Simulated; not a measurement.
# Cu2Pd4O8, PBE +U: a self-consistent calculation at fixed positions

Program: an electronic-structure code (development build), plane waves with its own PAW datasets. The cell is a known structure type with other elements put in, then strained and with its atoms displaced. It was generated, and needn't be a real material.

## Input

Lengths are in Å, energies in eV and positions fractional. Keys for the starting density, mixing and convergence are left out.

```yaml
crystal:
  lattice:
    - [-3.159788, 3.075616, 4.070704]
    - [3.18444, -3.10748, 4.114881]
    - [3.263689, 3.211381, -4.095611]
  atoms:
    - { symbol: Cu, position: [0.157343, 0.842136, 0.287433] }
    - { symbol: Cu, position: [0.887966, 0.083251, 0.731456] }
    - { symbol: Pd, position: [0.988475, 0.534055, 0.510422] }
    - { symbol: Pd, position: [0.471557, 0.544849, 0.492322] }
    - { symbol: Pd, position: [0.514515, 0.507285, 0.055264] }
    - { symbol: Pd, position: [0.581967, 0.005606, 0.058023] }
    - { symbol: O, position: [0.702316, 0.285182, 0.494277] }
    - { symbol: O, position: [0.278134, 0.279569, 0.562458] }
    - { symbol: O, position: [0.278301, 0.25943, 0.037265] }
    - { symbol: O, position: [0.232827, 0.714765, 0.994108] }
    - { symbol: O, position: [0.284242, 0.757834, 0.539824] }
    - { symbol: O, position: [0.714534, 0.234568, 0.961912] }
    - { symbol: O, position: [0.736785, 0.75271, 0.957915] }
    - { symbol: O, position: [0.720268, 0.744642, 0.496308] }
kpoints:
  mp_grid: { grid: [4, 4, 4], shift: [0.0, 0.0, 0.5] }
magnetization:
  spin_polarized: true
scf:
  occupations: { method: fermi_dirac }
hamiltonian:
  pseudopotentials: { kind: paw }
  xc: pbe
  hubbard:
    projectors: all-electron-ortho-atomic
    sites: [{ species: Cu, l: d, u_eff: 2.95 }]
basis:
  ecutwfc: 420
```

## Result

- Free energy: -45660.2815 eV per cell, -3261.4487 eV per atom (its zero depends on the PAW datasets)
- Energy extrapolated to zero smearing: -45660.1460 eV per cell
- Valence electrons: 158
- k-points at the start of the run: 32
- Spin: collinear, with every site's spin moment under 0.01 μB

Electrons near each atom are the smooth valence density's integral over a sphere (radii in Å: Cu 1.40, Pd 1.40, O 0.95). The spheres may overlap, only waves up to 11 Å⁻¹ are summed, and the values aren't ionic charges.

| Atom | Electrons |
|---|---|
| Cu 1 | 19.23 |
| Cu 2 | 19.07 |
| Pd 3 | 17.27 |
| Pd 4 | 18.12 |
| Pd 5 | 17.50 |
| Pd 6 | 17.51 |
| O 7 | 5.51 |
| O 8 | 5.43 |
| O 9 | 5.60 |
| O 10 | 5.51 |
| O 11 | 5.84 |
| O 12 | 5.54 |
| O 13 | 5.59 |
| O 14 | 5.82 |

Long-wave Fourier components of the smooth valence density, as its integral over the cell times exp(-iG·r), in electrons:

| h k l | d, Å | Re | Im |
|---|---|---|---|
| 0 1 0 | 5.079 | -8.13 | 13.3 |
| 1 0 -1 | 5.049 | -5.72 | -3.35 |
| 0 1 -1 | 5.004 | 4.87 | -14.8 |
| 1 0 0 | 4.965 | -12.1 | 3.77 |
| 0 0 1 | 4.575 | -7.44 | -4.88 |
| 1 -1 0 | 4.428 | 0.22 | 7.59 |
| 1 1 -1 | 4.093 | -2.84 | 9.96 |
| 1 -1 -1 | 3.223 | 27.7 | -3.77 |
| 1 -1 1 | 3.142 | -22.8 | 13.6 |
| 1 1 -2 | 3.052 | -28.8 | -4.15 |
| 1 1 0 | 3.048 | 30.5 | 11.0 |
| 0 2 -1 | 3.020 | -22.8 | 0.61 |
| 2 0 -1 | 2.991 | 25.5 | -15.1 |
| 0 1 1 | 2.740 | 35.7 | -3.13 |

This state isn't known to be the ground state.
